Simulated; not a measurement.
# Sb4, r2SCAN: a self-consistent calculation at fixed positions

Program: an electronic-structure code (development build), plane waves with its own PAW datasets. The cell is strained, with displaced atoms. It was generated, and needn't be a real material.

## Input

Lengths are in Å, energies in eV and positions fractional. Keys for the starting density, mixing and convergence are left out.

```yaml
crystal:
  lattice:
    - [6.522814, 3.983821, 0.14308]
    - [-2.006659, 3.693508, 0.181384]
    - [4.214617, 0.664322, 11.269585]
  atoms:
    - { symbol: Sb, position: [0.048488, 0.545687, 0.239241] }
    - { symbol: Sb, position: [0.585072, 0.122663, 0.255227] }
    - { symbol: Sb, position: [0.450426, 0.908106, 0.743031] }
    - { symbol: Sb, position: [0.959789, 0.414341, 0.758946] }
kpoints:
  mp_grid: { grid: [3, 4, 2], shift: [0.5, 0.5, 0.0] }
magnetization:
  spin_polarized: false
scf:
  occupations: { method: fermi_dirac }
  lower_state_search: "off"
hamiltonian:
  pseudopotentials: { kind: paw }
  xc: r2scan
basis:
  ecutwfc: 500
```

## Result

- Free energy: -25986.3397 eV per cell, -6496.5849 eV per atom (its zero depends on the PAW datasets)
- Energy extrapolated to zero smearing: -25986.1587 eV per cell
- Valence electrons: 60
- k-points at the start of the run: 12
- Spin: not polarised

Electrons near each atom are the smooth valence density's integral over a sphere (radii in Å: Sb 1.40). The spheres may overlap, only waves up to 11 Å⁻¹ are summed, and the values aren't ionic charges.

| Atom | Electrons |
|---|---|
| Sb 1 | 12.69 |
| Sb 2 | 12.69 |
| Sb 3 | 12.69 |
| Sb 4 | 12.69 |

Long-wave Fourier components of the smooth valence density, as its integral over the cell times exp(-iG·r), in electrons:

| h k l | d, Å | Re | Im |
|---|---|---|---|
| 0 0 1 | 11.253 | 0.67 | 0.01 |
| 1 0 1 | 7.303 | 6.13 | -1.15 |
| 1 0 0 | 7.151 | 1.48 | 2.05 |
| 0 0 2 | 5.626 | -49.4 | -0.55 |
| 1 0 2 | 5.444 | -2.83 | -1.82 |
| 1 0 -1 | 5.259 | -0.99 | 0.81 |
| 0 1 0 | 4.180 | -2.88 | -4.19 |
| 0 1 -1 | 4.056 | 2.97 | -2.50 |
| 1 0 3 | 3.937 | -8.83 | 1.01 |
| 1 0 -2 | 3.819 | 0.28 | -1.68 |
| 2 0 1 | 3.815 | -25.4 | 3.89 |
| 0 1 1 | 3.794 | -6.43 | 2.18 |
| 0 0 3 | 3.751 | -1.44 | -0.05 |
| 1 1 0 | 3.748 | -24.9 | 0.36 |

This state isn't known to be the ground state.
